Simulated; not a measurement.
# Al2Ag2, PBE: a self-consistent calculation at fixed positions

Program: an electronic-structure code (development build), plane waves with its own PAW datasets. The cell matches entry 1546733 of the Crystallography Open Database, at 1.022 times its volume per atom.

## Input

Lengths are in Å, energies in eV and positions fractional. Keys for the starting density, mixing and convergence are left out.

```yaml
crystal:
  lattice:
    - [2.997388, 0.0, 0.0]
    - [-1.498694, 2.595828, 0.0]
    - [-1.498694, 0.865276, 9.027412]
  atoms:
    - { symbol: Al, position: [0.37457, 0.62543, 0.12371] }
    - { symbol: Al, position: [0.62543, 0.37457, 0.87629] }
    - { symbol: Ag, position: [0.8782, 0.1218, 0.6346] }
    - { symbol: Ag, position: [0.1218, 0.8782, 0.3654] }
kpoints:
  mp_grid: { grid: [7, 7, 2], shift: [0.0, 0.0, 0.0] }
magnetization:
  spin_polarized: false
scf:
  occupations: { method: fermi_dirac }
  lower_state_search: "off"
hamiltonian:
  pseudopotentials: { kind: paw }
  xc: pbe
basis:
  ecutwfc: 420
```

## Result

- Free energy: -16256.3623 eV per cell, -4064.0906 eV per atom (its zero depends on the PAW datasets)
- Energy extrapolated to zero smearing: -16256.3460 eV per cell
- Valence electrons: 44
- k-points at the start of the run: 32
- Spin: not polarised

Electrons near each atom are the smooth valence density's integral over a sphere (radii in Å: Al 1.40, Ag 1.40). The spheres may overlap, only waves up to 11 Å⁻¹ are summed, and the values aren't ionic charges.

| Atom | Electrons |
|---|---|
| Al 1 | 2.05 |
| Al 2 | 2.05 |
| Ag 3 | 18.08 |
| Ag 4 | 18.08 |

Long-wave Fourier components of the smooth valence density, as its integral over the cell times exp(-iG·r), in electrons:

| h k l | d, Å | Re | Im |
|---|---|---|---|
| 0 0 1 | 9.027 | -20.4 | 0.00 |
| 0 0 2 | 4.514 | -3.68 | 0.00 |
| 0 0 3 | 3.009 | 20.2 | 0.00 |
| 0 1 0 | 2.584 | 15.8 | 0.00 |
| 1 0 0 | 2.584 | 15.8 | 0.00 |
| 1 -1 -1 | 2.584 | 15.8 | 0.00 |
| 0 1 1 | 2.549 | 0.90 | 0.00 |
| 1 0 -1 | 2.549 | 0.90 | 0.00 |
| 1 -1 0 | 2.549 | 0.90 | 0.00 |
| 0 1 -1 | 2.424 | -21.0 | 0.00 |
| 1 0 1 | 2.424 | -21.0 | 0.00 |
| 1 -1 -2 | 2.424 | -21.0 | 0.00 |
| 0 1 2 | 2.341 | -15.7 | 0.00 |
| 1 0 -2 | 2.341 | -15.7 | 0.00 |

This state isn't known to be the ground state.
